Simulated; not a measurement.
# Pt3Lu, a composed functional: a self-consistent calculation at fixed positions

Program: an electronic-structure code (development build), plane waves with its own PAW datasets. The cell is strained, with displaced atoms. It was generated, and needn't be a real material.

## Input

Lengths are in Å, energies in eV and positions fractional. Keys for the starting density, mixing and convergence are left out.

```yaml
crystal:
  lattice:
    - [3.988487, -0.0026, -0.005594]
    - [-0.0026, 3.989176, -0.00129]
    - [-0.005594, -0.00129, 4.003109]
  atoms:
    - { symbol: Pt, position: [0.004295, 0.492386, 0.494604] }
    - { symbol: Pt, position: [0.495565, 0.008402, 0.497801] }
    - { symbol: Pt, position: [0.491753, 0.496926, 0.005781] }
    - { symbol: Lu, position: [0.988826, 0.004048, 0.997222] }
kpoints:
  mp_grid: { grid: [5, 5, 5], shift: [0.5, 0.0, 0.0] }
magnetization:
  spin_polarized: false
scf:
  occupations: { method: fermi_dirac }
  lower_state_search: "off"
hamiltonian:
  pseudopotentials: { kind: paw }
  xc: { exchange: r2scan, correlation: pbesol }
basis:
  ecutwfc: 500
```

## Result

- Free energy: -52410.9784 eV per cell, -13102.7446 eV per atom (its zero depends on the PAW datasets)
- Energy extrapolated to zero smearing: -52410.9407 eV per cell
- Valence electrons: 79
- k-points at the start of the run: 63
- Spin: not polarised

Electrons near each atom are the smooth valence density's integral over a sphere (radii in Å: Pt 1.40, Lu 1.40). The spheres may overlap, only waves up to 11 Å⁻¹ are summed, and the values aren't ionic charges.

| Atom | Electrons |
|---|---|
| Pt 1 | 17.20 |
| Pt 2 | 17.21 |
| Pt 3 | 17.21 |
| Lu 4 | 23.24 |

Long-wave Fourier components of the smooth valence density, as its integral over the cell times exp(-iG·r), in electrons:

| h k l | d, Å | Re | Im |
|---|---|---|---|
| 0 0 1 | 4.003 | 6.39 | -0.78 |
| 0 1 0 | 3.989 | 6.38 | -2.12 |
| 1 0 0 | 3.989 | 6.35 | -0.03 |
| 1 0 -1 | 2.829 | 6.34 | 0.74 |
| 0 1 -1 | 2.827 | 6.32 | -0.46 |
| 0 1 1 | 2.825 | 6.27 | 1.28 |
| 1 -1 0 | 2.822 | 6.28 | 1.87 |
| 1 0 1 | 2.821 | 6.23 | 1.64 |
| 1 1 0 | 2.819 | 6.26 | 1.51 |
| 1 -1 -1 | 2.308 | 38.3 | 1.33 |
| 1 1 -1 | 2.307 | 38.3 | 0.84 |
| 1 -1 1 | 2.305 | 38.2 | 2.01 |
| 1 1 1 | 2.302 | 38.2 | 1.52 |
| 0 0 2 | 2.002 | 31.7 | 0.58 |

This state isn't known to be the ground state.
